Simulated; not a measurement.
# C2H3Br, r2SCAN: a self-consistent calculation at fixed positions

Program: an electronic-structure code (development build), plane waves with its own PAW datasets. The system is an isolated atom, molecule or cluster in a periodic box.

## Input

Lengths are in Å, energies in eV and positions fractional. Keys for the starting density, mixing and convergence are left out.

```yaml
crystal:
  lattice:
    - [12.717694, 0.0, 0.0]
    - [0.0, 10.639453, 0.0]
    - [0.0, 0.0, 12.154744]
  atoms:
    - { symbol: C, position: [0.475871433, 0.554458699, 0.553392413], spin: 1.0 }
    - { symbol: C, position: [0.454966971, 0.531076262, 0.429119871], spin: 1.0 }
    - { symbol: H, position: [0.426323295, 0.496477727, 0.598681693] }
    - { symbol: Br, position: [0.626157475, 0.510483531, 0.590608169] }
    - { symbol: H, position: [0.373842525, 0.518045379, 0.418863064] }
    - { symbol: H, position: [0.492341212, 0.445541301, 0.401318307] }
kpoints:
  mp_grid: { grid: [1, 1, 1], shift: [0.0, 0.0, 0.0] }
magnetization:
  spin_polarized: true
scf:
  occupations: { method: fermi_dirac }
hamiltonian:
  pseudopotentials: { kind: paw }
  xc: r2scan
basis:
  ecutwfc: 500
```

## Result

- Free energy: -3340.6684 eV per cell, -556.7781 eV per atom (its zero depends on the PAW datasets)
- Energy extrapolated to zero smearing: -3340.6684 eV per cell
- Valence electrons: 18
- k-points at the start of the run: 1
- Spin: collinear
- Total spin moment of the cell: about 0.0 μB

Electrons near each atom are the smooth valence density's integral over a sphere (radii in Å: C 1.06, H 0.66, Br 1.40). The spheres may overlap, only waves up to 11 Å⁻¹ are summed, and the values aren't ionic charges. The spin moments are the program's own, from other spheres that don't overlap.

| Atom | Electrons | Spin moment, μB |
|---|---|---|
| C 1 | 3.97 | -0.14 |
| C 2 | 4.23 | 0.14 |
| H 3 | 0.92 | 0.01 |
| Br 4 | 6.10 | -0.04 |
| H 5 | 0.93 | 0.00 |
| H 6 | 0.87 | -0.01 |

Long-wave Fourier components of the smooth valence density, as its integral over the cell times exp(-iG·r), in electrons:

| h k l | d, Å | Re | Im |
|---|---|---|---|
| 1 0 0 | 12.718 | -14.8 | 2.06 |
| 0 0 1 | 12.155 | -15.1 | 2.74 |
| 0 1 0 | 10.639 | -16.6 | 2.31 |
| 1 0 1 | 8.787 | 9.63 | -3.15 |
| 1 0 -1 | 8.787 | 15.3 | 0.26 |
| 1 1 0 | 8.160 | 13.8 | -3.87 |
| 1 -1 0 | 8.160 | 13.5 | 0.14 |
| 0 1 1 | 8.006 | 13.5 | -4.52 |
| 0 1 -1 | 8.006 | 14.4 | 0.45 |
| 1 1 1 | 6.775 | -8.69 | 4.42 |
| 1 1 -1 | 6.775 | -14.7 | 1.76 |
| 1 -1 1 | 6.775 | -9.09 | 1.26 |
| 1 -1 -1 | 6.775 | -13.6 | -2.22 |
| 2 0 0 | 6.359 | 7.65 | -1.28 |

This state isn't known to be the ground state.
